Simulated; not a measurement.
# NiPbF6, RPBE +U with spin-orbit coupling: a self-consistent calculation at fixed positions

Program: an electronic-structure code (development build), plane waves with its own PAW datasets. The cell is a known structure type with other elements put in, at an estimated volume. It was generated, and needn't be a real material.

## Input

Lengths are in Å, energies in eV and positions fractional. Keys for the starting density, mixing and convergence are left out.

```yaml
crystal:
  lattice:
    - [2.599044, 4.501672, 0.0]
    - [-2.599044, 4.501672, 0.0]
    - [-2.599044, 1.500554, 4.607317]
  atoms:
    - { symbol: Ni, position: [0.0, 0.0, 0.0], spin: 2, spin_axis: [-0.47268, 0.2729, 0.83791] }
    - { symbol: Pb, position: [0.5, 0.0, 0.5] }
    - { symbol: F, position: [0.239, 0.859, 0.76] }
    - { symbol: F, position: [0.902, 0.479, 0.76] }
    - { symbol: F, position: [0.619, 0.142, 0.76] }
    - { symbol: F, position: [0.761, 0.141, 0.24] }
    - { symbol: F, position: [0.098, 0.521, 0.24] }
    - { symbol: F, position: [0.381, 0.858, 0.24] }
kpoints:
  mp_grid: { grid: [4, 5, 4], shift: [0.5, 0.0, 0.5] }
magnetization:
  noncollinear: true
  spin_orbit: true
scf:
  occupations: { method: fermi_dirac }
hamiltonian:
  pseudopotentials: { kind: paw_fr }
  xc: rpbe
  hubbard:
    projectors: all-electron-ortho-atomic
    sites: [{ species: Ni, l: d, u: 4.52, j: 0.62 }]
basis:
  ecutwfc: 420
```

## Result

- Free energy: -22665.2185 eV per cell, -2833.1523 eV per atom (its zero depends on the PAW datasets)
- Energy extrapolated to zero smearing: -22665.2185 eV per cell
- Valence electrons: 74
- k-points at the start of the run: 40
- Spin: spinor wavefunctions
- Total spin moment of the cell: about (-0.9, 0.5, 1.7) μB

Electrons near each atom are the smooth valence density's integral over a sphere (radii in Å: Ni 1.38, Pb 1.40, F 0.96). The spheres may overlap, only waves up to 11 Å⁻¹ are summed, and the values aren't ionic charges. The spin moments are the program's own, under a smooth weight round each atom that overlaps its neighbours', so an atom can show some of a neighbour's spin and they needn't add up to the total.

| Atom | Electrons | Spin moment (x, y, z), μB |
|---|---|---|
| Ni 1 | 17.85 | -0.81, 0.47, 1.44 |
| Pb 2 | 12.10 | -0.01, 0.01, 0.02 |
| F 3 | 6.72 | -0.05, 0.03, 0.08 |
| F 4 | 6.72 | -0.05, 0.03, 0.08 |
| F 5 | 6.72 | -0.05, 0.03, 0.08 |
| F 6 | 6.72 | -0.05, 0.03, 0.08 |
| F 7 | 6.72 | -0.05, 0.03, 0.08 |
| F 8 | 6.72 | -0.05, 0.03, 0.08 |

Eigenvalues of the Hubbard occupation matrices (spin and orbital together):

- Ni 1 3d: 0.11 0.11 0.98 0.98 0.99 0.99 1.00 1.00 1.00 1.00

Long-wave Fourier components of the smooth valence density, as its integral over the cell times exp(-iG·r), in electrons:

| h k l | d, Å | Re | Im |
|---|---|---|---|
| 0 0 1 | 4.607 | 7.80 | 0.00 |
| 0 1 1 | 4.280 | 7.42 | 0.00 |
| 1 0 0 | 4.280 | 7.42 | 0.00 |
| 1 1 0 | 4.280 | 7.42 | 0.00 |
| 0 1 0 | 3.772 | 26.6 | 0.00 |
| 1 0 -1 | 3.772 | 26.6 | 0.00 |
| 1 1 1 | 3.772 | 26.6 | 0.00 |
| 1 1 -1 | 2.741 | 16.9 | 0.00 |
| 0 1 2 | 2.741 | 16.9 | 0.00 |
| 1 0 1 | 2.741 | 16.9 | 0.00 |
| 1 -1 -1 | 2.599 | 4.28 | 0.00 |
| 1 2 1 | 2.599 | 4.28 | 0.00 |
| 2 1 0 | 2.599 | 4.28 | 0.00 |
| 0 1 -1 | 2.356 | 5.02 | 0.00 |

This state isn't known to be the ground state.
